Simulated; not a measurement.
# W2Fe2O8, a composed functional: a self-consistent calculation at fixed positions

Program: an electronic-structure code (development build), plane waves with its own PAW datasets. The cell is a slab in vacuum. It was generated, and needn't be a real material.

## Input

Lengths are in Å, energies in eV and positions fractional. Keys for the starting density, mixing and convergence are left out.

```yaml
crystal:
  lattice:
    - [5.856692, 0.0, 0.0]
    - [-0.086594, 4.950836, 0.0]
    - [0.0, 0.0, 20.73636464]
  atoms:
    - { symbol: W, position: [0.180434, 0.248001, 0.40990792] }
    - { symbol: W, position: [0.812231, 0.758558, 0.41035757] }
    - { symbol: Fe, position: [0.317367, 0.737756, 0.52804407] }
    - { symbol: Fe, position: [0.668731, 0.245496, 0.52385573] }
    - { symbol: O, position: [0.11117, 0.59295, 0.4600386] }
    - { symbol: O, position: [0.120702, 0.899648, 0.59009209] }
    - { symbol: O, position: [0.895774, 0.405729, 0.58531986] }
    - { symbol: O, position: [0.888597, 0.086175, 0.45678749] }
    - { symbol: O, position: [0.396743, 0.097263, 0.46874274] }
    - { symbol: O, position: [0.393937, 0.411732, 0.58101052] }
    - { symbol: O, position: [0.584234, 0.897989, 0.57864969] }
    - { symbol: O, position: [0.598044, 0.593262, 0.46696098] }
kpoints:
  mp_grid: { grid: [3, 4, 1], shift: [0.0, 0.0, 0.0] }
magnetization:
  spin_polarized: false
scf:
  occupations: { method: fermi_dirac }
  lower_state_search: "off"
hamiltonian:
  pseudopotentials: { kind: paw }
  xc:
    exchange: { pbe: { weight: 1.0, kappa: 0.912, mu: 0.2742 } }
    correlation: pbesol
efield:
  axis: 3
  dipole_correction: true
  amplitude: 0.113
basis:
  ecutwfc: 420
```

## Result

- Free energy: -34540.7877 eV per cell, -2878.3990 eV per atom (its zero depends on the PAW datasets)
- Energy extrapolated to zero smearing: -34540.4173 eV per cell
- Valence electrons: 108
- k-points at the start of the run: 7
- Spin: not polarised

Electrons near each atom are the smooth valence density's integral over a sphere (radii in Å: W 1.40, Fe 1.40, O 0.95). The spheres may overlap, only waves up to 11 Å⁻¹ are summed, and the values aren't ionic charges.

| Atom | Electrons |
|---|---|
| W 1 | 12.29 |
| W 2 | 12.41 |
| Fe 3 | 15.82 |
| Fe 4 | 15.56 |
| O 5 | 5.61 |
| O 6 | 5.24 |
| O 7 | 5.22 |
| O 8 | 5.67 |
| O 9 | 5.63 |
| O 10 | 5.30 |
| O 11 | 5.32 |
| O 12 | 5.65 |

Long-wave Fourier components of the smooth valence density, as the integral over the cell of the density times exp(-iG·r), in electrons:

| h k l | d, Å | Re | Im |
|---|---|---|---|
| 0 0 1 | 20.736 | -98.3 | -2.93 |
| 0 0 2 | 10.368 | 72.6 | 3.67 |
| 0 0 3 | 6.912 | -40.0 | -1.77 |
| 1 0 0 | 5.856 | -4.73 | -1.54 |
| 1 0 1 | 5.635 | 7.49 | -6.06 |
| 1 0 -1 | 5.635 | 5.03 | 8.64 |
| 0 0 4 | 5.184 | 10.4 | -1.41 |
| 1 0 2 | 5.099 | -12.1 | 12.1 |
| 1 0 -2 | 5.099 | -7.94 | -13.4 |
| 0 1 0 | 4.951 | -0.28 | 0.59 |
| 0 1 1 | 4.816 | -0.27 | -1.15 |
| 0 1 -1 | 4.816 | 1.06 | 0.26 |
| 1 0 3 | 4.468 | 16.5 | -15.3 |
| 1 0 -3 | 4.468 | 11.8 | 15.0 |

This state isn't known to be the ground state. Spin polarisation was switched off, and a magnetic state may lie much lower.
